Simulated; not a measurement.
# Zr6Ga4, r2SCAN: a self-consistent calculation at fixed positions

Program: an electronic-structure code (development build), plane waves with its own PAW datasets. The cell is strained, with displaced atoms. It was generated, and needn't be a real material.

## Input

Lengths are in Å, energies in eV and positions fractional. Keys for the starting density, mixing and convergence are left out.

```yaml
crystal:
  lattice:
    - [7.284064, -0.004076, 0.032932]
    - [-0.004076, 7.302559, -0.008027]
    - [0.016545, -0.004033, 3.697266]
  atoms:
    - { symbol: Zr, position: [0.003897, 0.997811, 0.980158] }
    - { symbol: Zr, position: [0.492013, 0.493229, 0.012206] }
    - { symbol: Zr, position: [0.184694, 0.69185, 0.50263] }
    - { symbol: Zr, position: [0.329785, 0.194681, 0.506397] }
    - { symbol: Zr, position: [0.801826, 0.318873, 0.478409] }
    - { symbol: Zr, position: [0.668313, 0.827157, 0.503433] }
    - { symbol: Ga, position: [0.377104, 0.877455, 0.96888] }
    - { symbol: Ga, position: [0.129058, 0.378793, 0.017018] }
    - { symbol: Ga, position: [0.624248, 0.115982, 0.962047] }
    - { symbol: Ga, position: [0.885685, 0.623917, 0.946899] }
kpoints:
  mp_grid: { grid: [3, 3, 5], shift: [0.0, 0.5, 0.0] }
magnetization:
  spin_polarized: false
scf:
  occupations: { method: gaussian, width: 0.2475 }
  lower_state_search: "off"
hamiltonian:
  pseudopotentials: { kind: paw }
  xc: r2scan
basis:
  ecutwfc: 500
```

## Result

- Free energy: -40336.9234 eV per cell, -4033.6923 eV per atom (its zero depends on the PAW datasets)
- Energy extrapolated to zero smearing: -40336.7721 eV per cell
- Valence electrons: 124
- k-points at the start of the run: 23
- Spin: not polarised

Electrons near each atom are the smooth valence density's integral over a sphere (radii in Å: Zr 1.40, Ga 1.40). The spheres may overlap, only waves up to 11 Å⁻¹ are summed, and the values aren't ionic charges.

| Atom | Electrons |
|---|---|
| Zr 1 | 9.91 |
| Zr 2 | 10.00 |
| Zr 3 | 10.04 |
| Zr 4 | 10.03 |
| Zr 5 | 9.98 |
| Zr 6 | 9.97 |
| Ga 7 | 12.51 |
| Ga 8 | 12.42 |
| Ga 9 | 12.55 |
| Ga 10 | 12.37 |

Long-wave Fourier components of the smooth valence density, as its integral over the cell times exp(-iG·r), in electrons:

| h k l | d, Å | Re | Im |
|---|---|---|---|
| 0 1 0 | 7.303 | 0.66 | -0.09 |
| 1 0 0 | 7.284 | -2.48 | -1.27 |
| 1 -1 0 | 5.160 | -12.4 | -0.27 |
| 1 1 0 | 5.154 | -10.3 | 3.29 |
| 0 0 1 | 3.697 | 24.8 | 6.60 |
| 0 2 0 | 3.651 | -3.31 | 2.89 |
| 2 0 0 | 3.642 | -2.78 | -0.70 |
| 1 0 1 | 3.309 | -0.39 | -1.98 |
| 0 1 -1 | 3.301 | 3.67 | -3.28 |
| 0 1 1 | 3.296 | -3.45 | 3.42 |
| 1 0 -1 | 3.285 | 3.76 | -1.12 |
| 1 -2 0 | 3.266 | -9.40 | 3.35 |
| 1 2 0 | 3.263 | 10.1 | -0.41 |
| 2 -1 0 | 3.260 | 8.97 | -3.78 |

This state isn't known to be the ground state.
